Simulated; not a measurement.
# Ho2Zn4, PBE: a self-consistent calculation at fixed positions

Program: an electronic-structure code (development build), plane waves with its own PAW datasets. The cell is a known structure type with other elements put in, then strained and with its atoms displaced. It was generated, and needn't be a real material.

## Input

Lengths are in Å, energies in eV and positions fractional. Keys for the starting density, mixing and convergence are left out.

```yaml
crystal:
  lattice:
    - [-0.005284, 3.945704, 3.895206]
    - [3.892532, 0.008739, 3.881183]
    - [3.916124, 3.955273, -0.014853]
  atoms:
    - { symbol: Ho, position: [0.998888, 0.034673, 0.962768] }
    - { symbol: Ho, position: [0.227098, 0.2477, 0.285507] }
    - { symbol: Zn, position: [0.563254, 0.669746, 0.624856] }
    - { symbol: Zn, position: [0.130621, 0.615338, 0.604316] }
    - { symbol: Zn, position: [0.629978, 0.635781, 0.113664] }
    - { symbol: Zn, position: [0.590451, 0.124157, 0.679232] }
kpoints:
  mp_grid: { grid: [4, 4, 4], shift: [0.5, 0.0, 0.0] }
magnetization:
  spin_polarized: false
scf:
  occupations: { method: fermi_dirac }
  lower_state_search: "off"
hamiltonian:
  pseudopotentials: { kind: paw }
  xc: pbe
basis:
  ecutwfc: 420
```

## Result

- Free energy: -35911.9891 eV per cell, -5985.3315 eV per atom (its zero depends on the PAW datasets)
- Energy extrapolated to zero smearing: -35911.3406 eV per cell
- Valence electrons: 90
- k-points at the start of the run: 32
- Spin: not polarised

Electrons near each atom are the smooth valence density's integral over a sphere (radii in Å: Ho 1.40, Zn 1.40). The spheres may overlap, only waves up to 11 Å⁻¹ are summed, and the values aren't ionic charges.

| Atom | Electrons |
|---|---|
| Ho 1 | 18.99 |
| Ho 2 | 18.97 |
| Zn 3 | 11.26 |
| Zn 4 | 11.29 |
| Zn 5 | 11.25 |
| Zn 6 | 11.29 |

Long-wave Fourier components of the smooth valence density, as its integral over the cell times exp(-iG·r), in electrons:

| h k l | d, Å | Re | Im |
|---|---|---|---|
| 0 0 1 | 4.540 | 0.76 | 3.33 |
| 1 0 0 | 4.526 | 1.42 | -7.27 |
| 1 1 1 | 4.517 | 3.04 | 3.71 |
| 0 1 0 | 4.504 | 4.79 | -4.43 |
| 1 0 1 | 3.946 | 0.77 | 5.84 |
| 0 1 1 | 3.907 | 2.64 | 3.58 |
| 1 1 0 | 3.896 | -2.46 | -5.98 |
| 1 1 2 | 2.783 | 23.6 | -2.90 |
| 0 1 -1 | 2.772 | 24.2 | -7.02 |
| 2 1 1 | 2.772 | 26.5 | -3.12 |
| 1 -1 0 | 2.770 | 23.6 | 8.87 |
| 1 0 -1 | 2.769 | 22.7 | 11.2 |
| 1 2 1 | 2.748 | 25.1 | 0.17 |
| 1 0 2 | 2.379 | 23.8 | 24.5 |

This state isn't known to be the ground state.
